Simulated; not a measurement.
# Ir2O4, r2SCAN: a self-consistent calculation at fixed positions

Program: an electronic-structure code (development build), plane waves with its own PAW datasets. The cell is a known structure type with other elements put in, at an estimated volume. It was generated, and needn't be a real material.

## Input

Lengths are in Å, energies in eV and positions fractional. Keys for the starting density, mixing and convergence are left out.

```yaml
crystal:
  lattice:
    - [4.65525943, 0.0, 0.0]
    - [0.0, 4.65525943, 0.0]
    - [0.0, 0.0, 3.06014259]
  atoms:
    - { symbol: Ir, position: [0.0, 0.0, 0.0], spin: 5.0 }
    - { symbol: Ir, position: [0.5, 0.5, 0.5], spin: -5.0 }
    - { symbol: O, position: [0.304, 0.304, 0.0] }
    - { symbol: O, position: [0.696, 0.696, 0.0] }
    - { symbol: O, position: [0.804, 0.196, 0.5] }
    - { symbol: O, position: [0.196, 0.804, 0.5] }
kpoints:
  mp_grid: { grid: [4, 4, 6], shift: [0.0, 0.0, 0.5] }
magnetization:
  spin_polarized: true
scf:
  occupations: { method: fermi_dirac }
hamiltonian:
  pseudopotentials: { kind: paw }
  xc: r2scan
basis:
  ecutwfc: 500
```

## Result

- Free energy: -26166.8723 eV per cell, -4361.1454 eV per atom (its zero depends on the PAW datasets)
- Energy extrapolated to zero smearing: -26166.8192 eV per cell
- Valence electrons: 58
- k-points at the start of the run: 21
- Spin: collinear, with every site's spin moment under 0.01 μB

Electrons near each atom are the smooth valence density's integral over a sphere (radii in Å: Ir 1.40, O 0.95). The spheres may overlap, only waves up to 11 Å⁻¹ are summed, and the values aren't ionic charges.

| Atom | Electrons |
|---|---|
| Ir 1 | 16.43 |
| Ir 2 | 16.43 |
| O 3 | 5.76 |
| O 4 | 5.76 |
| O 5 | 5.76 |
| O 6 | 5.76 |

Long-wave Fourier components of the smooth valence density, as its integral over the cell times exp(-iG·r), in electrons:

| h k l | d, Å | Re | Im |
|---|---|---|---|
| 1 1 0 | 3.292 | 23.2 | 0.00 |
| 1 -1 0 | 3.292 | 23.2 | 0.00 |
| 0 1 1 | 2.557 | 11.3 | 0.00 |
| 0 1 -1 | 2.557 | 11.3 | 0.00 |
| 1 0 1 | 2.557 | 11.3 | 0.00 |
| 1 0 -1 | 2.557 | 11.3 | 0.00 |
| 0 2 0 | 2.328 | 3.55 | 0.00 |
| 2 0 0 | 2.328 | 3.55 | 0.00 |
| 1 1 1 | 2.241 | -12.2 | 0.00 |
| 1 1 -1 | 2.241 | -12.2 | 0.00 |
| 1 -1 1 | 2.241 | 12.2 | 0.00 |
| 1 -1 -1 | 2.241 | 12.2 | 0.00 |
| 1 2 0 | 2.082 | 7.54 | 0.00 |
| 1 -2 0 | 2.082 | -7.54 | 0.00 |

This state isn't known to be the ground state.
